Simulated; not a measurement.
# Sr12O12, PBE +U: a self-consistent calculation at fixed positions

Program: an electronic-structure code (development build), plane waves with its own PAW datasets. The cell is a crystal's, with a point defect. It was generated, and needn't be a real material.

## Input

Lengths are in Å, energies in eV and positions fractional. Keys for the starting density, mixing and convergence are left out.

```yaml
crystal:
  lattice:
    - [0.0, 5.12083477, 5.12083477]
    - [5.12083477, 0.0, 5.12083477]
    - [7.68125216, 7.68125216, 0.0]
  atoms:
    - { symbol: Sr, position: [0.0, 0.0, 0.0] }
    - { symbol: Sr, position: [0.0, 0.0, 0.333333333] }
    - { symbol: Sr, position: [0.013282774, 0.013282774, 0.657811484] }
    - { symbol: Sr, position: [0.013282774, 0.486717226, 0.008855183] }
    - { symbol: Sr, position: [0.0, 0.5, 0.333333333] }
    - { symbol: Sr, position: [0.013282774, 0.486717226, 0.657811484] }
    - { symbol: Sr, position: [0.486717226, 0.013282774, 0.008855183] }
    - { symbol: Sr, position: [0.5, 0.0, 0.333333333] }
    - { symbol: Sr, position: [0.486717226, 0.013282774, 0.657811484] }
    - { symbol: Sr, position: [0.486717226, 0.486717226, 0.008855183] }
    - { symbol: Sr, position: [0.5, 0.5, 0.333333333] }
    - { symbol: Sr, position: [0.5, 0.5, 0.666666667] }
    - { symbol: O, position: [0.25, 0.25, 0.166666667] }
    - { symbol: O, position: [0.25, 0.25, 0.5] }
    - { symbol: O, position: [0.25, 0.25, 0.833333333] }
    - { symbol: O, position: [0.25, 0.75, 0.166666667] }
    - { symbol: O, position: [0.25, 0.75, 0.5] }
    - { symbol: O, position: [0.25, 0.75, 0.833333333] }
    - { symbol: O, position: [0.75, 0.25, 0.166666667] }
    - { symbol: O, position: [0.75, 0.25, 0.5] }
    - { symbol: O, position: [0.75, 0.25, 0.833333333] }
    - { symbol: O, position: [0.75, 0.75, 0.166666667] }
    - { symbol: O, position: [0.75, 0.75, 0.5] }
    - { symbol: O, position: [0.75, 0.75, 0.833333333] }
kpoints:
  mp_grid: { grid: [3, 3, 2], shift: [0.5, 0.5, 0.5] }
magnetization:
  spin_polarized: true
  initial_magnetization: 1.0
scf:
  occupations: { method: fermi_dirac, width: 0.054 }
hamiltonian:
  pseudopotentials: { kind: paw }
  xc: pbe
  hubbard:
    projectors: all-electron-ortho-atomic
    sites: [{ species: O, l: p, u_eff: 7.97 }]
basis:
  ecutwfc: 420
total_charge: 1
```

## Result

- Free energy: -49362.1055 eV per cell, -2056.7544 eV per atom (its zero depends on the PAW datasets)
- Energy extrapolated to zero smearing: -49362.1055 eV per cell
- Valence electrons: 191
- k-points at the start of the run: 6
- Spin: collinear
- Total spin moment of the cell: about 1.0 μB

Electrons near each atom are the smooth valence density's integral over a sphere (radii in Å: Sr 1.40, O 0.95). The spheres may overlap, only waves up to 11 Å⁻¹ are summed, and the values aren't ionic charges. The spin moments are the program's own, from other spheres that don't overlap.

| Atom | Electrons | Spin moment, μB |
|---|---|---|
| Sr 1 | 8.11 | 0.00 |
| Sr 2 | 8.11 | 0.00 |
| Sr 3 | 8.11 | 0.00 |
| Sr 4 | 8.11 | 0.00 |
| Sr 5 | 8.11 | 0.00 |
| Sr 6 | 8.11 | 0.00 |
| Sr 7 | 8.11 | 0.00 |
| Sr 8 | 8.11 | 0.00 |
| Sr 9 | 8.11 | 0.00 |
| Sr 10 | 8.11 | 0.00 |
| Sr 11 | 8.11 | 0.00 |
| Sr 12 | 8.11 | 0.00 |
| O 13 | 5.79 | 0.00 |
| O 14 | 5.79 | 0.00 |
| O 15 | 5.74 | 0.00 |
| O 16 | 5.74 | 0.00 |
| O 17 | 5.74 | 0.00 |
| O 18 | 5.74 | 0.00 |
| O 19 | 5.74 | 0.00 |
| O 20 | 5.74 | 0.00 |
| O 21 | 5.74 | 0.00 |
| O 22 | 5.74 | 0.00 |
| O 23 | 5.74 | 0.00 |
| O 24 | 5.46 | 0.91 |

Long-wave Fourier components of the smooth valence density, as its integral over the cell times exp(-iG·r), in electrons:

| h k l | d, Å | Re | Im |
|---|---|---|---|
| 0 0 1 | 8.870 | -1.40 | -2.42 |
| 1 1 1 | 6.272 | 1.67 | 2.89 |
| 0 1 1 | 5.913 | 1.55 | -0.90 |
| 1 0 1 | 5.913 | 1.55 | -0.90 |
| 0 1 0 | 5.913 | 0.00 | -4.15 |
| 1 0 0 | 5.913 | 0.00 | -4.15 |
| 1 1 2 | 5.121 | -1.85 | 3.20 |
| 1 1 0 | 5.121 | 0.30 | 0.00 |
| 0 0 2 | 4.435 | 1.96 | -3.39 |
| 0 1 2 | 4.302 | -0.59 | -0.34 |
| 1 0 2 | 4.302 | -0.59 | -0.34 |
| 1 0 -1 | 4.302 | -1.81 | -1.04 |
| 0 1 -1 | 4.302 | -1.81 | -1.04 |
| 1 1 3 | 3.621 | 0.08 | 0.00 |

This state isn't known to be the ground state.
